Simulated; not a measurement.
# NaCl, PBE0: a self-consistent calculation at fixed positions

Program: an electronic-structure code (development build), plane waves with its own PAW datasets. The cell is a known structure type with other elements put in, at an estimated volume. It was generated, and needn't be a real material.

## Input

Lengths are in Å, energies in eV and positions fractional. Keys for the starting density, mixing and convergence are left out.

```yaml
crystal:
  lattice:
    - [3.693591, 0.0, 0.0]
    - [0.0, 3.693591, 0.0]
    - [0.0, 0.0, 3.693591]
  atoms:
    - { symbol: Na, position: [0.0, 0.0, 0.0] }
    - { symbol: Cl, position: [0.5, 0.5, 0.5] }
kpoints:
  mp_grid: { grid: [3, 3, 3], shift: [0, 0, 0] }
magnetization:
  spin_polarized: false
scf:
  occupations: { method: fermi_dirac, width: 0.0249 }
hamiltonian:
  pseudopotentials: { kind: paw }
  xc: pbe0
basis:
  ecutwfc: 420
```

## Result

The hybrid ran on the mesh above. Its free energy and density were then corrected to a 5×5×5 mesh, by adding the change that a PBE run showed between the two meshes.

- Free energy: -2570.4435 eV per cell, -1285.2218 eV per atom (its zero depends on the PAW datasets)
- Valence electrons: 16
- k-points at the start of the run: 4
- Spin: not polarised

Electrons near each atom are the smooth valence density's integral over a sphere (radii in Å: Na 1.40, Cl 1.28). The spheres may overlap, only waves up to 11 Å⁻¹ are summed, and the values aren't ionic charges.

| Atom | Electrons |
|---|---|
| Na 1 | 8.10 |
| Cl 2 | 6.21 |

Long-wave Fourier components of the smooth valence density, as its integral over the cell times exp(-iG·r), in electrons:

| h k l | d, Å | Re | Im |
|---|---|---|---|
| 0 0 1 | 3.694 | 2.54 | 0.00 |
| 0 1 0 | 3.694 | 2.54 | 0.00 |
| 1 0 0 | 3.694 | 2.54 | 0.00 |
| 0 1 1 | 2.612 | 9.05 | 0.00 |
| 0 1 -1 | 2.612 | 9.05 | 0.00 |
| 1 0 1 | 2.612 | 9.05 | 0.00 |
| 1 0 -1 | 2.612 | 9.05 | 0.00 |
| 1 1 0 | 2.612 | 9.05 | 0.00 |
| 1 -1 0 | 2.612 | 9.05 | 0.00 |
| 1 1 1 | 2.132 | 3.96 | 0.00 |
| 1 1 -1 | 2.132 | 3.96 | 0.00 |
| 1 -1 1 | 2.132 | 3.96 | 0.00 |
| 1 -1 -1 | 2.132 | 3.96 | 0.00 |
| 0 0 2 | 1.847 | 5.97 | 0.00 |

This state isn't known to be the ground state.
